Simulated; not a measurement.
# Cu2Ce2Sn2, PBE: a self-consistent calculation at fixed positions

Program: an electronic-structure code (development build), plane waves with its own PAW datasets. The cell is disordered. It was generated, and needn't be a real material.

## Input

Lengths are in Å, energies in eV and positions fractional. Keys for the starting density, mixing and convergence are left out.

```yaml
crystal:
  lattice:
    - [5.69304, -0.487707, 0.171358]
    - [-1.014251, 5.115353, 0.256377]
    - [0.153642, 0.254586, 5.715105]
  atoms:
    - { symbol: Cu, position: [0.993601, 0.35247, 0.637145] }
    - { symbol: Cu, position: [0.294771, 0.061096, 0.489799] }
    - { symbol: Ce, position: [0.366093, 0.60771, 0.219771] }
    - { symbol: Ce, position: [0.928058, 0.808609, 0.911935] }
    - { symbol: Sn, position: [0.53004, 0.261308, 0.85587] }
    - { symbol: Sn, position: [0.755097, 0.195013, 0.258001] }
kpoints:
  mp_grid: { grid: [4, 4, 3], shift: [0.0, 0.5, 0.0] }
magnetization:
  spin_polarized: false
scf:
  occupations: { method: fermi_dirac }
  lower_state_search: "off"
hamiltonian:
  pseudopotentials: { kind: paw }
  xc: pbe
basis:
  ecutwfc: 420
```

## Result

- Free energy: -38449.7219 eV per cell, -6408.2870 eV per atom (its zero depends on the PAW datasets)
- Energy extrapolated to zero smearing: -38449.4453 eV per cell
- Valence electrons: 90
- k-points at the start of the run: 24
- Spin: not polarised

Electrons near each atom are the smooth valence density's integral over a sphere (radii in Å: Cu 1.40, Ce 1.40, Sn 1.40). The spheres may overlap, only waves up to 11 Å⁻¹ are summed, and the values aren't ionic charges.

| Atom | Electrons |
|---|---|
| Cu 1 | 18.35 |
| Cu 2 | 18.36 |
| Ce 3 | 9.35 |
| Ce 4 | 9.34 |
| Sn 5 | 12.32 |
| Sn 6 | 12.33 |

Long-wave Fourier components of the smooth valence density, as its integral over the cell times exp(-iG·r), in electrons:

| h k l | d, Å | Re | Im |
|---|---|---|---|
| 0 0 1 | 5.683 | -13.0 | 5.60 |
| 1 0 0 | 5.477 | 3.54 | -4.89 |
| 0 1 0 | 4.991 | 5.16 | -29.1 |
| 1 -1 0 | 4.349 | -14.1 | -7.92 |
| 1 0 1 | 4.112 | -7.36 | 29.8 |
| 0 1 1 | 3.964 | 0.47 | 8.85 |
| 1 0 -1 | 3.794 | -8.73 | 5.40 |
| 0 1 -1 | 3.567 | -16.4 | 20.2 |
| 1 -1 -1 | 3.502 | 0.10 | -2.49 |
| 1 -1 1 | 3.407 | 15.8 | 1.54 |
| 1 1 0 | 3.260 | -2.75 | -7.27 |
| 1 1 1 | 2.983 | 18.9 | 11.6 |
| 0 0 2 | 2.841 | 0.33 | -1.71 |
| 2 -1 0 | 2.750 | -17.2 | 9.32 |

This state isn't known to be the ground state.
